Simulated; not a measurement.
# Rb4O4Fe2, PBE +U: a self-consistent calculation at fixed positions

Program: an electronic-structure code (development build), plane waves with its own PAW datasets. The cell is a known structure type with other elements put in, at an estimated volume. It was generated, and needn't be a real material.

## Input

Lengths are in Å, energies in eV and positions fractional. Keys for the starting density, mixing and convergence are left out.

```yaml
crystal:
  lattice:
    - [0.0, 4.144915, 0.0]
    - [8.28983, 0.0, 0.0]
    - [2.072458, 2.072458, -6.539733]
  atoms:
    - { symbol: Rb, position: [0.3451, 0.17255, 0.3098] }
    - { symbol: Rb, position: [0.3451, 0.67255, 0.3098] }
    - { symbol: Rb, position: [0.6549, 0.32745, 0.6902] }
    - { symbol: Rb, position: [0.6549, 0.82745, 0.6902] }
    - { symbol: O, position: [0.1273, 0.06365, 0.7454] }
    - { symbol: O, position: [0.1273, 0.56365, 0.7454] }
    - { symbol: O, position: [0.8727, 0.43635, 0.2546] }
    - { symbol: O, position: [0.8727, 0.93635, 0.2546] }
    - { symbol: Fe, position: [0.0, 0.0, 0.0], spin: 4.0 }
    - { symbol: Fe, position: [0.0, 0.5, 0.0], spin: -4.0 }
kpoints:
  mp_grid: { grid: [5, 3, 3], shift: [0.5, 0.0, 0.5] }
magnetization:
  spin_polarized: true
scf:
  occupations: { method: cold, width: 0.0871 }
hamiltonian:
  pseudopotentials: { kind: paw }
  xc: pbe
  hubbard:
    sites: [{ species: Fe, l: d, u_eff: 4.78 }]
    projectors: all-electron-ortho-atomic
basis:
  ecutwfc: 420
```

## Result

- Free energy: -24296.4498 eV per cell, -2429.6450 eV per atom (its zero depends on the PAW datasets)
- Energy extrapolated to zero smearing: -24296.4498 eV per cell
- Valence electrons: 92
- k-points at the start of the run: 23
- Spin: collinear
- Total spin moment of the cell: about 0.0 μB

Electrons near each atom are the smooth valence density's integral over a sphere (radii in Å: Rb 1.40, O 0.95, Fe 1.40). The spheres may overlap, only waves up to 11 Å⁻¹ are summed, and the values aren't ionic charges. The spin moments are the program's own, from other spheres that don't overlap.

| Atom | Electrons | Spin moment, μB |
|---|---|---|
| Rb 1 | 7.48 | 0.00 |
| Rb 2 | 7.48 | 0.00 |
| Rb 3 | 7.48 | 0.00 |
| Rb 4 | 7.48 | 0.00 |
| O 5 | 5.73 | 0.08 |
| O 6 | 5.73 | -0.08 |
| O 7 | 5.73 | -0.08 |
| O 8 | 5.73 | 0.08 |
| Fe 9 | 16.90 | 2.58 |
| Fe 10 | 16.90 | -2.58 |

Long-wave Fourier components of the smooth valence density, as its integral over the cell times exp(-iG·r), in electrons:

| h k l | d, Å | Re | Im |
|---|---|---|---|
| 0 0 1 | 6.540 | 17.6 | 0.00 |
| 0 2 1 | 3.951 | 27.9 | 0.00 |
| 1 0 0 | 3.951 | 27.9 | 0.00 |
| 1 0 1 | 3.951 | 27.9 | 0.00 |
| 0 2 0 | 3.951 | 27.9 | 0.00 |
| 0 0 2 | 3.270 | -9.66 | 0.00 |
| 0 2 2 | 3.004 | 25.5 | 0.00 |
| 1 0 2 | 3.004 | 25.5 | 0.00 |
| 1 0 -1 | 3.004 | 25.5 | 0.00 |
| 0 2 -1 | 3.004 | 25.5 | 0.00 |
| 1 2 1 | 2.931 | 56.6 | 0.00 |
| 1 -2 0 | 2.931 | 56.6 | 0.00 |
| 1 -2 -1 | 2.675 | 15.4 | 0.00 |
| 1 2 2 | 2.675 | 15.4 | 0.00 |

This state isn't known to be the ground state.
